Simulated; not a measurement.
# K2RhCl6, a composed functional: a self-consistent calculation at fixed positions

Program: an electronic-structure code (development build), plane waves with its own PAW datasets. The cell is a known structure type with other elements put in, then strained and with its atoms displaced. It was generated, and needn't be a real material.

## Input

Lengths are in Å, energies in eV and positions fractional. Keys for the starting density, mixing and convergence are left out.

```yaml
crystal:
  lattice:
    - [-0.041529, 4.773164, 4.814595]
    - [4.726166, -0.05581, 4.828876]
    - [4.76679, 4.828069, -0.096434]
  atoms:
    - { symbol: K, position: [0.225727, 0.241706, 0.259353] }
    - { symbol: K, position: [0.751735, 0.746594, 0.759271] }
    - { symbol: Rh, position: [0.98418, 0.993194, 0.028298] }
    - { symbol: Cl, position: [0.776569, 0.253091, 0.218253] }
    - { symbol: Cl, position: [0.266221, 0.755392, 0.246531] }
    - { symbol: Cl, position: [0.242152, 0.745655, 0.764413] }
    - { symbol: Cl, position: [0.753701, 0.233238, 0.7641] }
    - { symbol: Cl, position: [0.241644, 0.246984, 0.742954] }
    - { symbol: Cl, position: [0.761707, 0.753607, 0.242135] }
kpoints:
  mp_grid: { grid: [3, 3, 3], shift: [0.5, 0.0, 0.5] }
magnetization:
  spin_polarized: false
scf:
  occupations: { method: fermi_dirac, width: 0.058 }
  lower_state_search: "off"
hamiltonian:
  pseudopotentials: { kind: paw }
  xc:
    exchange: { pbe: { weight: 1.0, kappa: 0.823, mu: 0.1596 } }
    correlation: lyp
basis:
  ecutwfc: 420
```

## Result

- Free energy: -15820.1090 eV per cell, -1757.7899 eV per atom (its zero depends on the PAW datasets)
- Energy extrapolated to zero smearing: -15820.0570 eV per cell
- Valence electrons: 77
- k-points at the start of the run: 14
- Spin: not polarised

Electrons near each atom are the smooth valence density's integral over a sphere (radii in Å: K 1.40, Rh 1.40, Cl 1.28). The spheres may overlap, only waves up to 11 Å⁻¹ are summed, and the values aren't ionic charges.

| Atom | Electrons |
|---|---|
| K 1 | 7.80 |
| K 2 | 7.80 |
| Rh 3 | 16.34 |
| Cl 4 | 6.30 |
| Cl 5 | 6.16 |
| Cl 6 | 6.16 |
| Cl 7 | 6.17 |
| Cl 8 | 6.15 |
| Cl 9 | 6.23 |

Long-wave Fourier components of the smooth valence density, as its integral over the cell times exp(-iG·r), in electrons:

| h k l | d, Å | Re | Im |
|---|---|---|---|
| 0 0 1 | 5.640 | 16.7 | -2.37 |
| 0 1 0 | 5.577 | 15.5 | 0.66 |
| 1 0 0 | 5.557 | 17.1 | 1.35 |
| 1 1 1 | 5.493 | 13.5 | -0.50 |
| 1 1 0 | 4.869 | 10.8 | -0.23 |
| 1 0 1 | 4.828 | 10.8 | 0.12 |
| 0 1 1 | 4.767 | 10.8 | -1.68 |
| 0 1 -1 | 3.468 | 14.2 | 3.10 |
| 1 0 -1 | 3.435 | 14.2 | 5.82 |
| 1 -1 0 | 3.393 | 14.4 | 2.30 |
| 1 1 2 | 3.391 | 14.2 | -1.59 |
| 2 1 1 | 3.389 | 14.2 | 2.40 |
| 1 2 1 | 3.377 | 14.2 | 0.54 |
| 1 1 -1 | 2.960 | 13.2 | 3.32 |

This state isn't known to be the ground state.
